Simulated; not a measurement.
# Hg3CuCl4, PBE: a self-consistent calculation at fixed positions

Program: an electronic-structure code (development build), plane waves with its own PAW datasets. The cell is a crystal's, with a point defect. It was generated, and needn't be a real material.

## Input

Lengths are in Å, energies in eV and positions fractional. Keys for the starting density, mixing and convergence are left out.

```yaml
crystal:
  lattice:
    - [-2.260876, 6.49599, 5.384477]
    - [4.355916, -0.066837, 0.014201]
    - [2.127201, 2.282772, -5.583514]
  atoms:
    - { symbol: Hg, position: [0.090958, 0.116079, 0.837717] }
    - { symbol: Hg, position: [0.564636, 0.148508, 0.336374] }
    - { symbol: Cu, position: [0.402462, 0.850862, 0.657395] }
    - { symbol: Hg, position: [0.949318, 0.934187, 0.198545] }
    - { symbol: Cl, position: [0.163491, 0.267347, 0.472898] }
    - { symbol: Cl, position: [0.672638, 0.318296, 0.984261] }
    - { symbol: Cl, position: [0.342737, 0.646661, 0.003308] }
    - { symbol: Cl, position: [0.826237, 0.665648, 0.517937] }
kpoints:
  mp_grid: { grid: [3, 5, 3], shift: [0.5, 0.5, 0.5] }
magnetization:
  spin_polarized: false
scf:
  occupations: { method: fermi_dirac, width: 0.1054 }
  lower_state_search: "off"
hamiltonian:
  pseudopotentials: { kind: paw }
  xc: pbe
total_charge: 1
basis:
  ecutwfc: 420
```

## Result

- Free energy: -52391.5533 eV per cell, -6548.9442 eV per atom (its zero depends on the PAW datasets)
- Energy extrapolated to zero smearing: -52391.4789 eV per cell
- Valence electrons: 106
- k-points at the start of the run: 23
- Spin: not polarised

Electrons near each atom are the smooth valence density's integral over a sphere (radii in Å: Hg 1.40, Cu 1.40, Cl 1.28). The spheres may overlap, only waves up to 11 Å⁻¹ are summed, and the values aren't ionic charges.

| Atom | Electrons |
|---|---|
| Hg 1 | 18.40 |
| Hg 2 | 18.34 |
| Cu 3 | 17.99 |
| Hg 4 | 18.43 |
| Cl 5 | 6.15 |
| Cl 6 | 6.06 |
| Cl 7 | 6.11 |
| Cl 8 | 6.11 |

Long-wave Fourier components of the smooth valence density, as its integral over the cell times exp(-iG·r), in electrons:

| h k l | d, Å | Re | Im |
|---|---|---|---|
| 1 0 0 | 8.032 | 1.06 | -6.74 |
| 0 0 1 | 5.775 | -3.71 | -1.79 |
| 1 0 -1 | 5.537 | -7.71 | 0.75 |
| 1 0 1 | 4.140 | 39.1 | -2.98 |
| 0 1 0 | 4.060 | 36.0 | -4.32 |
| 1 -1 -1 | 4.045 | 29.8 | 7.53 |
| 2 0 0 | 4.016 | 24.7 | -0.44 |
| 1 -1 0 | 3.904 | 3.27 | -1.91 |
| 2 0 -1 | 3.885 | 1.69 | 4.15 |
| 0 1 1 | 3.806 | -9.06 | -7.46 |
| 2 -1 -1 | 3.446 | -9.11 | -4.42 |
| 1 1 0 | 3.396 | 10.7 | -7.37 |
| 2 -1 0 | 3.138 | 65.7 | 0.89 |
| 1 1 1 | 3.044 | 61.0 | -3.32 |

This state isn't known to be the ground state.
